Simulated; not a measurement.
# Bi2Fe2O6, a composed functional: a self-consistent calculation at fixed positions

Program: an electronic-structure code (development build), plane waves with its own PAW datasets. The cell matches entry 1001090 of the Crystallography Open Database, at 1.022 times its volume per atom.

## Input

Lengths are in Å, energies in eV and positions fractional. Keys for the starting density, mixing and convergence are left out.

```yaml
crystal:
  lattice:
    - [2.81377586, 1.62453306, 4.65537997]
    - [-2.81377586, 1.62453306, 4.65537997]
    - [0.0, -3.24906611, 4.65537997]
  atoms:
    - { symbol: Bi, position: [0.0, 0.0, 0.0] }
    - { symbol: Bi, position: [0.5, 0.5, 0.5] }
    - { symbol: Fe, position: [0.2212, 0.2212, 0.2212] }
    - { symbol: Fe, position: [0.7212, 0.7212, 0.7212] }
    - { symbol: O, position: [0.3973, 0.5233, 0.9423] }
    - { symbol: O, position: [0.9423, 0.3973, 0.5233] }
    - { symbol: O, position: [0.5233, 0.9423, 0.3973] }
    - { symbol: O, position: [0.4423, 0.0233, 0.8973] }
    - { symbol: O, position: [0.0233, 0.8973, 0.4423] }
    - { symbol: O, position: [0.8973, 0.4423, 0.0233] }
kpoints:
  mp_grid: { grid: [4, 4, 4], shift: [0.0, 0.0, 0.0] }
magnetization:
  spin_polarized: false
scf:
  occupations: { method: gaussian, width: 0.0348 }
  lower_state_search: "off"
hamiltonian:
  pseudopotentials: { kind: paw }
  xc: { exchange: { rpbe: 0.87, b88: 0.13 }, correlation: pbe }
basis:
  ecutwfc: 420
```

## Result

- Free energy: -37212.6468 eV per cell, -3721.2647 eV per atom (its zero depends on the PAW datasets)
- Energy extrapolated to zero smearing: -37212.6431 eV per cell
- Valence electrons: 98
- k-points at the start of the run: 13
- Spin: not polarised

Electrons near each atom are the smooth valence density's integral over a sphere (radii in Å: Bi 1.40, Fe 1.40, O 0.95). The spheres may overlap, only waves up to 11 Å⁻¹ are summed, and the values aren't ionic charges.

| Atom | Electrons |
|---|---|
| Bi 1 | 12.57 |
| Bi 2 | 12.57 |
| Fe 3 | 16.02 |
| Fe 4 | 16.02 |
| O 5 | 5.61 |
| O 6 | 5.61 |
| O 7 | 5.61 |
| O 8 | 5.61 |
| O 9 | 5.61 |
| O 10 | 5.61 |

Long-wave Fourier components of the smooth valence density, as its integral over the cell times exp(-iG·r), in electrons:

| h k l | d, Å | Re | Im |
|---|---|---|---|
| 1 1 0 | 3.997 | -10.7 | -15.1 |
| 0 1 1 | 3.997 | -10.7 | -15.1 |
| 1 0 1 | 3.997 | -10.7 | -15.1 |
| 1 2 1 | 2.838 | 27.1 | 8.44 |
| 2 1 1 | 2.838 | 27.1 | 8.44 |
| 1 1 2 | 2.838 | 27.1 | 8.44 |
| 0 1 -1 | 2.814 | 26.8 | 0.00 |
| 1 0 -1 | 2.814 | 26.8 | 0.00 |
| 1 -1 0 | 2.814 | 26.8 | 0.00 |
| 1 2 0 | 2.408 | -8.46 | 7.19 |
| 2 1 0 | 2.408 | 8.46 | -7.19 |
| 0 2 1 | 2.408 | 8.46 | -7.19 |
| 2 0 1 | 2.408 | -8.46 | 7.19 |
| 0 1 2 | 2.408 | -8.46 | 7.19 |

This state isn't known to be the ground state.
